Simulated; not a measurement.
# Se4Mo2Ag3Br3, PBE: a self-consistent calculation at fixed positions

Program: an electronic-structure code (development build), plane waves with its own PAW datasets. The cell is a stack of two films. It was generated, and needn't be a real material.

## Input

Lengths are in Å, energies in eV and positions fractional. Keys for the starting density, mixing and convergence are left out.

```yaml
crystal:
  lattice:
    - [3.64966, 0.001381, -0.001334]
    - [1.823633, -3.167433, -0.006127]
    - [-0.008291, 0.039196, 22.669394]
  atoms:
    - { symbol: Se, position: [0.3946, 0.673214, 0.192842] }
    - { symbol: Se, position: [0.748217, 0.95234, 0.417839] }
    - { symbol: Se, position: [0.464404, 0.625334, 0.30819] }
    - { symbol: Se, position: [0.754143, 0.99411, 0.082214] }
    - { symbol: Mo, position: [0.428032, 0.688072, 0.03177] }
    - { symbol: Mo, position: [0.728005, 0.011375, 0.251121] }
    - { symbol: Ag, position: [0.674061, 0.099675, 0.508556] }
    - { symbol: Ag, position: [0.02975, 0.399278, 0.683792] }
    - { symbol: Ag, position: [0.370232, 0.759239, 0.862247] }
    - { symbol: Br, position: [0.369653, 0.755693, 0.594891] }
    - { symbol: Br, position: [0.7079, 0.101235, 0.770835] }
    - { symbol: Br, position: [0.04197, 0.400098, 0.949555] }
kpoints:
  mp_grid: { grid: [6, 6, 1], shift: [0.5, 0.5, 0.0] }
magnetization:
  spin_polarized: false
scf:
  occupations: { method: methfessel_paxton, width: 0.2172 }
  lower_state_search: "off"
hamiltonian:
  pseudopotentials: { kind: paw }
  xc: pbe
basis:
  ecutwfc: 420
```

## Result

- Free energy: -62907.6504 eV per cell, -5242.3042 eV per atom (its zero depends on the PAW datasets)
- Energy extrapolated to zero smearing: -62907.6479 eV per cell
- Valence electrons: 170
- k-points at the start of the run: 18
- Spin: not polarised

Electrons near each atom are the smooth valence density's integral over a sphere (radii in Å: Se 1.40, Mo 1.40, Ag 1.40, Br 1.40). The spheres may overlap, only waves up to 11 Å⁻¹ are summed, and the values aren't ionic charges.

| Atom | Electrons |
|---|---|
| Se 1 | 15.30 |
| Se 2 | 15.11 |
| Se 3 | 15.31 |
| Se 4 | 15.43 |
| Mo 5 | 12.79 |
| Mo 6 | 12.98 |
| Ag 7 | 18.27 |
| Ag 8 | 17.86 |
| Ag 9 | 17.86 |
| Br 10 | 6.09 |
| Br 11 | 6.07 |
| Br 12 | 6.16 |

Long-wave Fourier components of the smooth valence density, as its integral over the cell times exp(-iG·r), in electrons:

| h k l | d, Å | Re | Im |
|---|---|---|---|
| 0 0 1 | 22.669 | 0.85 | -16.5 |
| 0 0 2 | 11.335 | -4.01 | -2.78 |
| 0 0 3 | 7.556 | -2.54 | 1.02 |
| 0 0 4 | 5.667 | 10.9 | -2.17 |
| 0 0 5 | 4.534 | -21.6 | -36.0 |
| 0 0 6 | 3.778 | 7.51 | -26.5 |
| 0 0 7 | 3.239 | 1.90 | 4.17 |
| 0 1 0 | 3.168 | 14.8 | 25.7 |
| 1 0 0 | 3.164 | -30.1 | 17.2 |
| 1 1 0 | 3.162 | 21.2 | 11.3 |
| 0 1 -1 | 3.139 | -27.1 | 32.9 |
| 0 1 1 | 3.136 | 8.10 | 7.35 |
| 1 0 1 | 3.134 | 10.4 | 4.31 |
| 1 0 -1 | 3.133 | -23.5 | -44.6 |

This state isn't known to be the ground state.
